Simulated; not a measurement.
# Pd4As4S4, PBE: a self-consistent calculation at fixed positions

Program: an electronic-structure code (development build), plane waves with its own PAW datasets. The cell is strained, with displaced atoms. It was generated, and needn't be a real material.

## Input

Lengths are in Å, energies in eV and positions fractional. Keys for the starting density, mixing and convergence are left out.

```yaml
crystal:
  lattice:
    - [6.17801, -0.124548, -0.076803]
    - [-0.124548, 5.761712, 0.019326]
    - [-0.076803, 0.019326, 6.024781]
  atoms:
    - { symbol: Pd, position: [0.025318, 0.957615, 0.971018] }
    - { symbol: Pd, position: [0.483263, 0.985141, 0.511019] }
    - { symbol: Pd, position: [0.496366, 0.479256, 0.985428] }
    - { symbol: Pd, position: [0.012727, 0.511139, 0.473953] }
    - { symbol: As, position: [0.615359, 0.6343, 0.617618] }
    - { symbol: As, position: [0.857183, 0.338886, 0.094099] }
    - { symbol: As, position: [0.128028, 0.875006, 0.362981] }
    - { symbol: As, position: [0.41373, 0.090477, 0.882139] }
    - { symbol: S, position: [0.394151, 0.401438, 0.389841] }
    - { symbol: S, position: [0.093919, 0.599305, 0.895152] }
    - { symbol: S, position: [0.915787, 0.105778, 0.627145] }
    - { symbol: S, position: [0.58347, 0.90446, 0.128969] }
kpoints:
  mp_grid: { grid: [3, 3, 3], shift: [0.5, 0.0, 0.0] }
magnetization:
  spin_polarized: false
scf:
  occupations: { method: fermi_dirac }
  lower_state_search: "off"
hamiltonian:
  pseudopotentials: { kind: paw }
  xc: pbe
basis:
  ecutwfc: 420
```

## Result

- Free energy: -50926.5888 eV per cell, -4243.8824 eV per atom (its zero depends on the PAW datasets)
- Energy extrapolated to zero smearing: -50926.5085 eV per cell
- Valence electrons: 156
- k-points at the start of the run: 14
- Spin: not polarised

Electrons near each atom are the smooth valence density's integral over a sphere (radii in Å: Pd 1.40, As 1.40, S 1.32). The spheres may overlap, only waves up to 11 Å⁻¹ are summed, and the values aren't ionic charges.

| Atom | Electrons |
|---|---|
| Pd 1 | 17.65 |
| Pd 2 | 17.61 |
| Pd 3 | 17.44 |
| Pd 4 | 17.39 |
| As 5 | 14.18 |
| As 6 | 13.99 |
| As 7 | 14.21 |
| As 8 | 14.45 |
| S 9 | 5.34 |
| S 10 | 5.47 |
| S 11 | 5.32 |
| S 12 | 5.49 |

Long-wave Fourier components of the smooth valence density, as its integral over the cell times exp(-iG·r), in electrons:

| h k l | d, Å | Re | Im |
|---|---|---|---|
| 1 0 0 | 6.172 | -3.76 | -3.92 |
| 0 0 1 | 6.023 | 2.33 | 3.14 |
| 0 1 0 | 5.758 | 4.11 | 5.34 |
| 1 0 -1 | 4.366 | 2.19 | 19.8 |
| 1 -1 0 | 4.301 | -7.16 | -20.2 |
| 1 0 1 | 4.258 | -2.48 | -13.5 |
| 0 1 1 | 4.174 | 1.02 | -15.9 |
| 0 1 -1 | 4.150 | 2.72 | -21.9 |
| 1 1 0 | 4.126 | 3.86 | -13.4 |
| 1 -1 -1 | 3.537 | 23.5 | -19.6 |
| 1 -1 1 | 3.465 | 22.0 | 5.65 |
| 1 1 -1 | 3.424 | 30.4 | 13.5 |
| 1 1 1 | 3.384 | 33.3 | -5.64 |
| 2 0 0 | 3.086 | 54.1 | -3.81 |

This state isn't known to be the ground state.
